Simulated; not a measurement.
# AuNi2S2, PBE: a self-consistent calculation at fixed positions

Program: an electronic-structure code (development build), plane waves with its own PAW datasets. The cell is a known structure type with other elements put in, then strained and with its atoms displaced. It was generated, and needn't be a real material.

## Input

Lengths are in Å, energies in eV and positions fractional. Keys for the starting density, mixing and convergence are left out.

```yaml
crystal:
  lattice:
    - [-0.003289, 3.548157, -0.008033]
    - [3.492035, -0.003289, 0.064981]
    - [1.629287, 1.786661, -6.228542]
  atoms:
    - { symbol: Au, position: [0.988882, 0.998488, 0.99221] }
    - { symbol: Ni, position: [0.683669, 0.182425, 0.529566] }
    - { symbol: Ni, position: [0.21907, 0.809387, 0.496238] }
    - { symbol: S, position: [0.397988, 0.408387, 0.295905] }
    - { symbol: S, position: [0.620522, 0.688624, 0.712071] }
kpoints:
  mp_grid: { grid: [5, 5, 3], shift: [0.0, 0.0, 0.5] }
magnetization:
  spin_polarized: false
scf:
  occupations: { method: fermi_dirac }
  lower_state_search: "off"
hamiltonian:
  pseudopotentials: { kind: paw }
  xc: pbe
basis:
  ecutwfc: 420
```

## Result

- Free energy: -26631.0923 eV per cell, -5326.2185 eV per atom (its zero depends on the PAW datasets)
- Energy extrapolated to zero smearing: -26631.0252 eV per cell
- Valence electrons: 67
- k-points at the start of the run: 38
- Spin: not polarised

Electrons near each atom are the smooth valence density's integral over a sphere (radii in Å: Au 1.40, Ni 1.38, S 1.32). The spheres may overlap, only waves up to 11 Å⁻¹ are summed, and the values aren't ionic charges.

| Atom | Electrons |
|---|---|
| Au 1 | 17.59 |
| Ni 2 | 18.79 |
| Ni 3 | 18.45 |
| S 4 | 5.59 |
| S 5 | 5.98 |

Long-wave Fourier components of the smooth valence density, as its integral over the cell times exp(-iG·r), in electrons:

| h k l | d, Å | Re | Im |
|---|---|---|---|
| 0 0 1 | 6.254 | -18.8 | 3.56 |
| 1 0 1 | 3.417 | 10.5 | 1.79 |
| 1 0 0 | 3.409 | 5.13 | 0.22 |
| 0 1 0 | 3.394 | 20.4 | 1.59 |
| 0 1 1 | 3.330 | 1.13 | 2.34 |
| 0 0 2 | 3.127 | 34.1 | -2.96 |
| 0 1 -1 | 2.726 | 1.95 | -2.87 |
| 1 0 2 | 2.708 | 17.1 | 1.70 |
| 1 0 -1 | 2.696 | 19.2 | 2.20 |
| 0 1 2 | 2.629 | 18.5 | -0.84 |
| 1 -1 0 | 2.490 | -9.62 | -5.06 |
| 1 1 1 | 2.486 | -9.08 | -5.65 |
| 1 -1 1 | 2.337 | 29.0 | 4.96 |
| 1 1 0 | 2.329 | 28.2 | 7.48 |

This state isn't known to be the ground state.
